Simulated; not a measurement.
# BaHo2NiO5, PBE +U: a self-consistent calculation at fixed positions

Program: an electronic-structure code (development build), plane waves with its own PAW datasets. The cell is a known structure type with other elements put in, then strained and with its atoms displaced. It was generated, and needn't be a real material.

## Input

Lengths are in Å, energies in eV and positions fractional. Keys for the starting density, mixing and convergence are left out.

```yaml
crystal:
  lattice:
    - [-0.108581, 5.584382, 0.102702]
    - [3.719062, -0.07051, -0.05852]
    - [1.893845, 2.655957, -5.684055]
  atoms:
    - { symbol: Ba, position: [0.008164, 0.013473, 0.995539] }
    - { symbol: Ho, position: [0.723205, 0.184787, 0.569085], spin: 4.0 }
    - { symbol: Ho, position: [0.302203, 0.79991, 0.40954], spin: -4.0 }
    - { symbol: Ni, position: [0.517021, 0.477451, 0.003251], spin: 2.0 }
    - { symbol: O, position: [0.135375, 0.347106, 0.295547] }
    - { symbol: O, position: [0.595808, 0.35102, 0.286507] }
    - { symbol: O, position: [0.887297, 0.631273, 0.690142] }
    - { symbol: O, position: [0.381759, 0.649927, 0.730086] }
    - { symbol: O, position: [0.508819, 0.990264, 0.992723] }
kpoints:
  mp_grid: { grid: [4, 5, 3], shift: [0.0, 0.0, 0.0] }
magnetization:
  spin_polarized: true
scf:
  occupations: { method: fermi_dirac }
hamiltonian:
  pseudopotentials: { kind: paw }
  xc: pbe
  hubbard:
    sites:
      - { species: Ho, l: f, u_eff: 2.29 }
      - { species: Ni, l: d, u_eff: 3.04 }
    projectors: all-electron-ortho-atomic
basis:
  ecutwfc: 420
```

## Result

- Free energy: -37273.9085 eV per cell, -4141.5454 eV per atom (its zero depends on the PAW datasets)
- Energy extrapolated to zero smearing: -37273.8989 eV per cell
- Valence electrons: 100
- k-points at the start of the run: 31
- Spin: collinear
- Total spin moment of the cell: about 2.0 μB

Electrons near each atom are the smooth valence density's integral over a sphere (radii in Å: Ba 1.40, Ho 1.40, Ni 1.38, O 0.95). The spheres may overlap, only waves up to 11 Å⁻¹ are summed, and the values aren't ionic charges. The spin moments are the program's own, from other spheres that don't overlap.

| Atom | Electrons | Spin moment, μB |
|---|---|---|
| Ba 1 | 7.42 | 0.00 |
| Ho 2 | 19.03 | 3.88 |
| Ho 3 | 19.04 | -3.88 |
| Ni 4 | 18.24 | 1.53 |
| O 5 | 5.71 | 0.06 |
| O 6 | 5.74 | 0.06 |
| O 7 | 5.69 | 0.06 |
| O 8 | 5.67 | 0.06 |
| O 9 | 5.80 | 0.07 |

Long-wave Fourier components of the smooth valence density, as its integral over the cell times exp(-iG·r), in electrons:

| h k l | d, Å | Re | Im |
|---|---|---|---|
| 0 0 1 | 5.701 | -8.01 | -2.02 |
| 1 0 0 | 5.082 | -24.2 | 1.15 |
| 1 0 1 | 4.943 | -25.1 | 2.44 |
| 0 1 1 | 3.565 | -12.9 | -1.22 |
| 0 1 0 | 3.502 | -6.44 | -2.00 |
| 1 0 -1 | 3.194 | 3.86 | -2.42 |
| 1 -1 0 | 3.148 | -14.6 | 0.66 |
| 1 0 2 | 3.091 | 7.93 | 2.71 |
| 1 1 1 | 3.040 | -11.9 | -1.28 |
| 0 0 2 | 2.851 | 19.4 | 2.13 |
| 1 -1 -1 | 2.810 | 35.1 | -4.23 |
| 2 0 1 | 2.789 | 28.5 | -5.87 |
| 1 -1 1 | 2.704 | 30.7 | -5.07 |
| 0 1 2 | 2.698 | -5.13 | -2.88 |

This state isn't known to be the ground state. An open f shell has many self-consistent states, and a run often ends in a higher one.
